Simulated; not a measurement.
# Te2RuSc6, PBE: a self-consistent calculation at fixed positions

Program: an electronic-structure code (development build), plane waves with its own PAW datasets. The cell is a known structure type with other elements put in, at an estimated volume. It was generated, and needn't be a real material.

## Input

Lengths are in Å, energies in eV and positions fractional. Keys for the starting density, mixing and convergence are left out.

```yaml
crystal:
  lattice:
    - [7.691925, 0.0, 0.0]
    - [-3.845963, 6.661407, 0.0]
    - [0.0, 0.0, 3.896893]
  atoms:
    - { symbol: Te, position: [0.3333, 0.6667, 0.0] }
    - { symbol: Te, position: [0.6667, 0.3333, 0.0] }
    - { symbol: Ru, position: [0.0, 0.0, 0.5] }
    - { symbol: Sc, position: [0.6126, 0.0, 0.5] }
    - { symbol: Sc, position: [0.3874, 0.3874, 0.5] }
    - { symbol: Sc, position: [0.0, 0.6126, 0.5] }
    - { symbol: Sc, position: [0.2386, 0.0, 0.0] }
    - { symbol: Sc, position: [0.7614, 0.7614, 0.0] }
    - { symbol: Sc, position: [0.0, 0.2386, 0.0] }
kpoints:
  mp_grid: { grid: [3, 3, 5], shift: [0.0, 0.0, 0.5] }
magnetization:
  spin_polarized: false
scf:
  occupations: { method: fermi_dirac }
  lower_state_search: "off"
hamiltonian:
  pseudopotentials: { kind: paw }
  xc: pbe
basis:
  ecutwfc: 420
```

## Result

- Free energy: -32660.1084 eV per cell, -3628.9009 eV per atom (its zero depends on the PAW datasets)
- Energy extrapolated to zero smearing: -32659.9633 eV per cell
- Valence electrons: 114
- k-points at the start of the run: 12
- Spin: not polarised

Electrons near each atom are the smooth valence density's integral over a sphere (radii in Å: Te 1.40, Ru 1.40, Sc 1.40). The spheres may overlap, only waves up to 11 Å⁻¹ are summed, and the values aren't ionic charges.

| Atom | Electrons |
|---|---|
| Te 1 | 14.26 |
| Te 2 | 14.26 |
| Ru 3 | 15.26 |
| Sc 4 | 9.49 |
| Sc 5 | 9.49 |
| Sc 6 | 9.49 |
| Sc 7 | 9.66 |
| Sc 8 | 9.66 |
| Sc 9 | 9.66 |

Long-wave Fourier components of the smooth valence density, as its integral over the cell times exp(-iG·r), in electrons:

| h k l | d, Å | Re | Im |
|---|---|---|---|
| 0 1 0 | 6.661 | 6.40 | 0.00 |
| 1 0 0 | 6.661 | 6.40 | 0.00 |
| 1 -1 0 | 6.661 | 6.39 | 0.00 |
| 0 0 1 | 3.897 | 10.8 | 0.00 |
| 1 1 0 | 3.846 | 17.5 | 3.28 |
| 1 -2 0 | 3.846 | 17.5 | 3.28 |
| 2 -1 0 | 3.846 | 17.5 | -3.28 |
| 0 1 1 | 3.364 | -9.45 | 0.00 |
| 0 1 -1 | 3.364 | -9.45 | 0.00 |
| 1 0 1 | 3.364 | -9.45 | 0.00 |
| 1 0 -1 | 3.364 | -9.45 | 0.00 |
| 1 -1 1 | 3.364 | -9.46 | 0.00 |
| 1 -1 -1 | 3.364 | -9.46 | 0.00 |
| 0 2 0 | 3.331 | 2.46 | 0.00 |

This state isn't known to be the ground state.
